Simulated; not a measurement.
# Rh3BTm, PBEsol +U with spin-orbit coupling: a self-consistent calculation at fixed positions

Program: an electronic-structure code (development build), plane waves with its own PAW datasets. The cell matches entry 1511317 of the Crystallography Open Database, at 0.971 times its volume per atom.

## Input

Lengths are in Å, energies in eV and positions fractional. Keys for the starting density, mixing and convergence are left out.

```yaml
crystal:
  lattice:
    - [4.103929, 0.0, 0.0]
    - [0.0, 4.103929, 0.0]
    - [0.0, 0.0, 4.103929]
  atoms:
    - { symbol: Rh, position: [0.0, 0.5, 0.5] }
    - { symbol: Rh, position: [0.5, 0.0, 0.5] }
    - { symbol: Rh, position: [0.5, 0.5, 0.0] }
    - { symbol: B, position: [0.5, 0.5, 0.5] }
    - { symbol: Tm, position: [0.0, 0.0, 0.0] }
kpoints:
  mp_grid: { grid: [5, 5, 5], shift: [0.0, 0.0, 0.0] }
magnetization:
  noncollinear: true
  spin_orbit: true
scf:
  occupations: { method: fermi_dirac }
hamiltonian:
  pseudopotentials: { kind: paw_fr }
  xc: pbesol
  hubbard:
    projectors: all-electron-ortho-atomic
    sites: [{ species: Rh, l: d, u_eff: 2.33 }]
basis:
  ecutwfc: 420
```

## Result

- Free energy: -31982.8847 eV per cell, -6396.5769 eV per atom (its zero depends on the PAW datasets)
- Energy extrapolated to zero smearing: -31982.6307 eV per cell
- Valence electrons: 77
- k-points at the start of the run: 10
- Spin: spinor wavefunctions, with every site's spin moment under 0.01 μB

Electrons near each atom are the smooth valence density's integral over a sphere (radii in Å: Rh 1.40, B 1.15, Tm 1.40). The spheres may overlap, only waves up to 11 Å⁻¹ are summed, and the values aren't ionic charges.

| Atom | Electrons |
|---|---|
| Rh 1 | 16.62 |
| Rh 2 | 16.62 |
| Rh 3 | 16.62 |
| B 4 | 3.61 |
| Tm 5 | 20.98 |

Eigenvalues of the Hubbard occupation matrices (spin and orbital together):

- Rh 1 4d: 0.76 0.76 0.77 0.77 0.84 0.84 0.85 0.85 0.94 0.94
- Rh 2 4d: 0.76 0.76 0.77 0.77 0.84 0.84 0.85 0.85 0.94 0.94
- Rh 3 4d: 0.76 0.76 0.77 0.77 0.84 0.84 0.85 0.85 0.94 0.94

Long-wave Fourier components of the smooth valence density, as its integral over the cell times exp(-iG·r), in electrons:

| h k l | d, Å | Re | Im |
|---|---|---|---|
| 0 0 1 | 4.104 | 3.19 | 0.00 |
| 0 1 0 | 4.104 | 3.19 | 0.00 |
| 1 0 0 | 4.104 | 3.19 | 0.00 |
| 0 1 1 | 2.902 | 6.19 | 0.00 |
| 0 1 -1 | 2.902 | 6.19 | 0.00 |
| 1 0 1 | 2.902 | 6.19 | 0.00 |
| 1 0 -1 | 2.902 | 6.19 | 0.00 |
| 1 1 0 | 2.902 | 6.19 | 0.00 |
| 1 -1 0 | 2.902 | 6.19 | 0.00 |
| 1 1 1 | 2.369 | 37.8 | 0.00 |
| 1 1 -1 | 2.369 | 37.8 | 0.00 |
| 1 -1 1 | 2.369 | 37.8 | 0.00 |
| 1 -1 -1 | 2.369 | 37.8 | 0.00 |
| 0 0 2 | 2.052 | 33.1 | 0.00 |

A later search on this cell and these settings reached a state 50 meV per atom lower, so the state above isn't the ground state. An open f shell has many self-consistent states, and a run often ends in a higher one.
